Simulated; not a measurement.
# S2Tl4, PBE: a self-consistent calculation at fixed positions

Program: an electronic-structure code (development build), plane waves with its own PAW datasets. The cell matches entry 1537310 of the Crystallography Open Database, at 1.002 times its volume per atom.

## Input

Lengths are in Å, energies in eV and positions fractional. Keys for the starting density, mixing and convergence are left out.

```yaml
crystal:
  lattice:
    - [6.17507, 0.0, 0.0]
    - [-3.087535, 5.347771, 0.0]
    - [0.0, 0.0, 8.066623]
  atoms:
    - { symbol: S, position: [0.3333, 0.6667, 0.25] }
    - { symbol: S, position: [0.6666, 0.3333, 0.75] }
    - { symbol: Tl, position: [0.0, 0.0, 0.0] }
    - { symbol: Tl, position: [0.0, 0.0, 0.5] }
    - { symbol: Tl, position: [0.6667, 0.3333, 0.25] }
    - { symbol: Tl, position: [0.3334, 0.6667, 0.75] }
kpoints:
  mp_grid: { grid: [4, 4, 3], shift: [0.0, 0.0, 0.5] }
magnetization:
  spin_polarized: false
scf:
  occupations: { method: methfessel_paxton, width: 0.0133 }
  lower_state_search: "off"
hamiltonian:
  pseudopotentials: { kind: paw }
  xc: pbe
basis:
  ecutwfc: 420
```

## Result

- Free energy: -47579.7681 eV per cell, -7929.9613 eV per atom (its zero depends on the PAW datasets)
- Energy extrapolated to zero smearing: -47579.7681 eV per cell
- Valence electrons: 64
- k-points at the start of the run: 14
- Spin: not polarised

Electrons near each atom are the smooth valence density's integral over a sphere (radii in Å: S 1.32, Tl 1.40). The spheres may overlap, only waves up to 11 Å⁻¹ are summed, and the values aren't ionic charges.

| Atom | Electrons |
|---|---|
| S 1 | 4.97 |
| S 2 | 4.97 |
| Tl 3 | 11.07 |
| Tl 4 | 11.07 |
| Tl 5 | 11.08 |
| Tl 6 | 11.08 |

Long-wave Fourier components of the smooth valence density, as its integral over the cell times exp(-iG·r), in electrons:

| h k l | d, Å | Re | Im |
|---|---|---|---|
| 0 1 0 | 5.348 | 5.27 | 0.00 |
| 1 0 0 | 5.348 | 5.26 | 0.00 |
| 1 -1 0 | 5.348 | 5.26 | 0.00 |
| 0 1 1 | 4.457 | -8.79 | 0.00 |
| 0 1 -1 | 4.457 | 8.79 | 0.00 |
| 1 0 1 | 4.457 | 8.79 | -0.01 |
| 1 0 -1 | 4.457 | -8.79 | 0.01 |
| 1 -1 1 | 4.457 | -8.79 | 0.01 |
| 1 -1 -1 | 4.457 | 8.79 | -0.01 |
| 0 0 2 | 4.033 | -7.87 | 0.00 |
| 0 1 2 | 3.220 | 25.1 | 0.00 |
| 0 1 -2 | 3.220 | 25.1 | 0.00 |
| 1 0 2 | 3.220 | 25.1 | 0.00 |
| 1 0 -2 | 3.220 | 25.1 | 0.00 |

This state isn't known to be the ground state.
